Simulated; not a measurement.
# Cu4Zn2Ge2S8, r2SCAN: a self-consistent calculation at fixed positions

Program: an electronic-structure code (development build), plane waves with its own PAW datasets. The cell is a crystal's, with a point defect. It was generated, and needn't be a real material.

## Input

Lengths are in Å, energies in eV and positions fractional. Keys for the starting density, mixing and convergence are left out.

```yaml
crystal:
  lattice:
    - [6.975697, 0.190419, -0.045265]
    - [0.163861, 6.269445, -0.220036]
    - [-0.037365, -0.211073, 6.515296]
  atoms:
    - { symbol: Cu, position: [0.26119, 0.129006, 0.322911] }
    - { symbol: Cu, position: [0.219014, 0.812424, 0.801567] }
    - { symbol: Cu, position: [0.788056, 0.13274, 0.372046] }
    - { symbol: Cu, position: [0.704989, 0.816589, 0.86986] }
    - { symbol: Zn, position: [0.040578, 0.323859, 0.818156] }
    - { symbol: Ge, position: [0.52809, 0.660126, 0.343333] }
    - { symbol: Ge, position: [0.998858, 0.690152, 0.370905] }
    - { symbol: Zn, position: [0.480123, 0.325924, 0.833766] }
    - { symbol: S, position: [0.947265, 0.373907, 0.427152] }
    - { symbol: S, position: [0.525331, 0.638635, 0.965875] }
    - { symbol: S, position: [0.974355, 0.669271, 0.967973] }
    - { symbol: S, position: [0.481125, 0.332578, 0.479459] }
    - { symbol: S, position: [0.241663, 0.136088, 0.978264] }
    - { symbol: S, position: [0.250807, 0.820889, 0.448891] }
    - { symbol: S, position: [0.690984, 0.184997, 0.945151] }
    - { symbol: S, position: [0.769337, 0.81272, 0.46554] }
kpoints:
  mp_grid: { grid: [3, 3, 3], shift: [0.5, 0.5, 0.0] }
magnetization:
  spin_polarized: false
scf:
  occupations: { method: gaussian, width: 0.0614 }
  lower_state_search: "off"
hamiltonian:
  pseudopotentials: { kind: paw }
  xc: r2scan
total_charge: 1
basis:
  ecutwfc: 500
```

## Result

- Free energy: -49034.7167 eV per cell, -3064.6698 eV per atom (its zero depends on the PAW datasets)
- Energy extrapolated to zero smearing: -49034.7128 eV per cell
- Valence electrons: 175
- k-points at the start of the run: 14
- Spin: not polarised

Electrons near each atom are the smooth valence density's integral over a sphere (radii in Å: Cu 1.40, Zn 1.40, Ge 1.40, S 1.32). The spheres may overlap, only waves up to 11 Å⁻¹ are summed, and the values aren't ionic charges.

| Atom | Electrons |
|---|---|
| Cu 1 | 18.76 |
| Cu 2 | 18.58 |
| Cu 3 | 18.98 |
| Cu 4 | 19.25 |
| Zn 5 | 11.33 |
| Ge 6 | 13.21 |
| Ge 7 | 14.15 |
| Zn 8 | 12.35 |
| S 9 | 5.84 |
| S 10 | 5.89 |
| S 11 | 5.42 |
| S 12 | 5.42 |
| S 13 | 5.58 |
| S 14 | 5.80 |
| S 15 | 5.69 |
| S 16 | 6.14 |

Long-wave Fourier components of the smooth valence density, as its integral over the cell times exp(-iG·r), in electrons:

| h k l | d, Å | Re | Im |
|---|---|---|---|
| 1 0 0 | 6.968 | 0.18 | -0.31 |
| 0 0 1 | 6.504 | -7.25 | -0.20 |
| 0 1 0 | 6.252 | 14.6 | 10.1 |
| 1 1 0 | 4.781 | -1.99 | -1.70 |
| 1 0 -1 | 4.777 | -13.0 | 1.83 |
| 1 0 1 | 4.732 | -3.48 | -3.74 |
| 0 1 -1 | 4.666 | 10.6 | 14.0 |
| 1 -1 0 | 4.536 | 7.61 | -3.59 |
| 0 1 1 | 4.364 | -16.2 | 0.83 |
| 1 1 -1 | 3.963 | -5.02 | -2.87 |
| 1 -1 1 | 3.797 | 5.38 | -4.87 |
| 1 1 1 | 3.750 | -16.9 | 0.51 |
| 1 -1 -1 | 3.649 | 9.13 | 7.96 |
| 2 0 0 | 3.484 | -20.0 | -9.42 |

This state isn't known to be the ground state.
